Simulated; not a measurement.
# As4Pa2, RPBE with spin-orbit coupling: a self-consistent calculation at fixed positions

Program: an electronic-structure code (development build), plane waves with its own PAW datasets. The cell is strained, with displaced atoms. It was generated, and needn't be a real material.

## Input

Lengths are in Å, energies in eV and positions fractional. Keys for the starting density, mixing and convergence are left out.

```yaml
crystal:
  lattice:
    - [4.027161, -0.011363, -0.07084]
    - [-0.011363, 3.924272, 0.059621]
    - [-0.14509, 0.122112, 8.264086]
  atoms:
    - { symbol: As, position: [0.989227, 0.478179, 0.305221] }
    - { symbol: As, position: [0.502385, 0.997091, 0.656327] }
    - { symbol: As, position: [0.985382, 0.000773, 0.990625] }
    - { symbol: As, position: [0.538322, 0.457978, 0.987563] }
    - { symbol: Pa, position: [0.969575, 0.488922, 0.748794] }
    - { symbol: Pa, position: [0.512377, 0.983734, 0.239004] }
kpoints:
  mp_grid: { grid: [5, 5, 2], shift: [0.0, 0.0, 0.5] }
magnetization:
  noncollinear: true
  spin_orbit: true
scf:
  occupations: { method: fermi_dirac, width: 0.0223 }
hamiltonian:
  pseudopotentials: { kind: paw_fr }
  xc: rpbe
basis:
  ecutwfc: 420
```

## Result

- Free energy: -46942.6080 eV per cell, -7823.7680 eV per atom (its zero depends on the PAW datasets)
- Energy extrapolated to zero smearing: -46942.6065 eV per cell
- Valence electrons: 86
- k-points at the start of the run: 25
- Spin: spinor wavefunctions, with every site's spin moment under 0.01 μB

Electrons near each atom are the smooth valence density's integral over a sphere (radii in Å: As 1.40, Pa 1.40). The spheres may overlap, only waves up to 11 Å⁻¹ are summed, and the values aren't ionic charges.

| Atom | Electrons |
|---|---|
| As 1 | 14.27 |
| As 2 | 14.21 |
| As 3 | 14.40 |
| As 4 | 14.41 |
| Pa 5 | 9.83 |
| Pa 6 | 9.80 |

Long-wave Fourier components of the smooth valence density, as its integral over the cell times exp(-iG·r), in electrons:

| h k l | d, Å | Re | Im |
|---|---|---|---|
| 0 0 1 | 8.258 | 16.2 | 0.43 |
| 0 0 2 | 4.129 | -4.85 | -1.25 |
| 1 0 0 | 4.025 | 0.15 | 6.84 |
| 0 1 0 | 3.923 | 0.50 | -4.30 |
| 1 0 -1 | 3.669 | 2.69 | 11.1 |
| 0 1 1 | 3.585 | -1.91 | 4.81 |
| 1 0 1 | 3.569 | 1.83 | -4.55 |
| 0 1 -1 | 3.503 | -1.23 | -9.95 |
| 1 0 -2 | 2.934 | -2.77 | -14.6 |
| 0 1 2 | 2.887 | 5.66 | -18.1 |
| 1 0 2 | 2.833 | -4.13 | 16.9 |
| 1 -1 0 | 2.816 | -9.28 | -2.53 |
| 1 1 0 | 2.803 | -7.73 | -2.08 |
| 0 1 -2 | 2.803 | 2.62 | 14.3 |

This state isn't known to be the ground state.
